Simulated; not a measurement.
# YEr, r2SCAN: a self-consistent calculation at fixed positions

Program: an electronic-structure code (development build), plane waves with its own PAW datasets. The cell is a known structure type with other elements put in, then strained and with its atoms displaced. It was generated, and needn't be a real material.

## Input

Lengths are in Å, energies in eV and positions fractional. Keys for the starting density, mixing and convergence are left out.

```yaml
crystal:
  lattice:
    - [1.637141, 3.004287, 0.05749]
    - [-1.77215, 3.082235, 0.054726]
    - [0.004588, 0.107535, 5.782176]
  atoms:
    - { symbol: "Y", position: [0.997708, 0.039449, 0.015561] }
    - { symbol: Er, position: [0.302642, 0.341787, 0.505697] }
kpoints:
  mp_grid: { grid: [6, 6, 3], shift: [0.5, 0.0, 0.5] }
magnetization:
  spin_polarized: false
scf:
  occupations: { method: fermi_dirac }
  lower_state_search: standard
hamiltonian:
  pseudopotentials: { kind: paw }
  xc: r2scan
basis:
  ecutwfc: 500
```

## Result

- Free energy: -15956.2867 eV per cell, -7978.1433 eV per atom (its zero depends on the PAW datasets)
- Energy extrapolated to zero smearing: -15956.0954 eV per cell
- Valence electrons: 33
- k-points at the start of the run: 54
- Spin: not polarised

Electrons near each atom are the smooth valence density's integral over a sphere (radii in Å: Y 1.40, Er 1.40). The spheres may overlap, only waves up to 11 Å⁻¹ are summed, and the values aren't ionic charges.

| Atom | Electrons |
|---|---|
| Y 1 | 8.90 |
| Er 2 | 20.02 |

Long-wave Fourier components of the smooth valence density, as its integral over the cell times exp(-iG·r), in electrons:

| h k l | d, Å | Re | Im |
|---|---|---|---|
| 0 0 1 | 5.779 | -10.6 | -0.17 |
| 1 1 0 | 3.039 | -3.94 | 10.3 |
| 0 1 0 | 3.031 | -2.93 | -13.5 |
| 1 0 0 | 2.916 | 0.34 | -13.4 |
| 0 0 2 | 2.890 | 18.9 | -1.97 |
| 1 1 1 | 2.732 | 12.4 | -12.5 |
| 0 1 1 | 2.702 | 12.1 | 9.51 |
| 0 1 -1 | 2.667 | 11.4 | 10.8 |
| 1 1 -1 | 2.650 | 13.0 | -10.8 |
| 1 0 1 | 2.625 | 9.16 | 12.0 |
| 1 0 -1 | 2.583 | 8.12 | 13.0 |
| 1 1 2 | 2.134 | -3.18 | 7.89 |
| 0 1 2 | 2.108 | -3.70 | -10.2 |
| 0 1 -2 | 2.075 | -2.07 | -9.65 |

This state isn't known to be the ground state.
